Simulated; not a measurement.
# NGa, PBE: a self-consistent calculation at fixed positions

Program: an electronic-structure code (development build), plane waves with its own PAW datasets. The cell is a known structure type with other elements put in, then strained and with its atoms displaced. It was generated, and needn't be a real material.

## Input

Lengths are in Å, energies in eV and positions fractional. Keys for the starting density, mixing and convergence are left out.

```yaml
crystal:
  lattice:
    - [-0.004503, 2.196526, 2.126553]
    - [2.08138, 0.113595, 2.008456]
    - [2.181228, 2.178276, 0.013747]
  atoms:
    - { symbol: "N", position: [0.496649, 0.48865, 0.509012] }
    - { symbol: Ga, position: [0.990293, 0.008099, 0.981752] }
kpoints:
  mp_grid: { grid: [7, 8, 7], shift: [0.0, 0.5, 0.0] }
magnetization:
  spin_polarized: false
scf:
  occupations: { method: fermi_dirac }
  lower_state_search: "off"
hamiltonian:
  pseudopotentials: { kind: paw }
  xc: pbe
basis:
  ecutwfc: 420
```

## Result

- Free energy: -4166.8213 eV per cell, -2083.4107 eV per atom (its zero depends on the PAW datasets)
- Energy extrapolated to zero smearing: -4166.8208 eV per cell
- Valence electrons: 18
- k-points at the start of the run: 196
- Spin: not polarised

Electrons near each atom are the smooth valence density's integral over a sphere (radii in Å: N 1.02, Ga 1.40). The spheres may overlap, only waves up to 11 Å⁻¹ are summed, and the values aren't ionic charges.

| Atom | Electrons |
|---|---|
| N 1 | 5.00 |
| Ga 2 | 12.63 |

Long-wave Fourier components of the smooth valence density, as its integral over the cell times exp(-iG·r), in electrons:

| h k l | d, Å | Re | Im |
|---|---|---|---|
| 1 0 0 | 2.488 | 5.17 | 0.43 |
| 1 1 1 | 2.477 | 5.12 | 0.91 |
| 0 0 1 | 2.455 | 5.12 | 1.09 |
| 0 1 0 | 2.306 | 5.11 | -0.58 |
| 0 1 1 | 2.130 | 9.63 | 0.50 |
| 1 0 1 | 2.126 | 9.51 | 1.20 |
| 1 1 0 | 2.056 | 9.31 | 0.27 |
| 1 1 2 | 1.541 | 6.53 | 1.30 |
| 2 1 1 | 1.528 | 6.51 | 1.08 |
| 1 0 -1 | 1.519 | 6.54 | -0.21 |
| 1 -1 0 | 1.470 | 6.23 | 0.55 |
| 1 2 1 | 1.442 | 6.07 | 0.48 |
| 0 1 -1 | 1.432 | 5.95 | -0.74 |
| 2 1 2 | 1.313 | 3.84 | 1.38 |

This state isn't known to be the ground state.
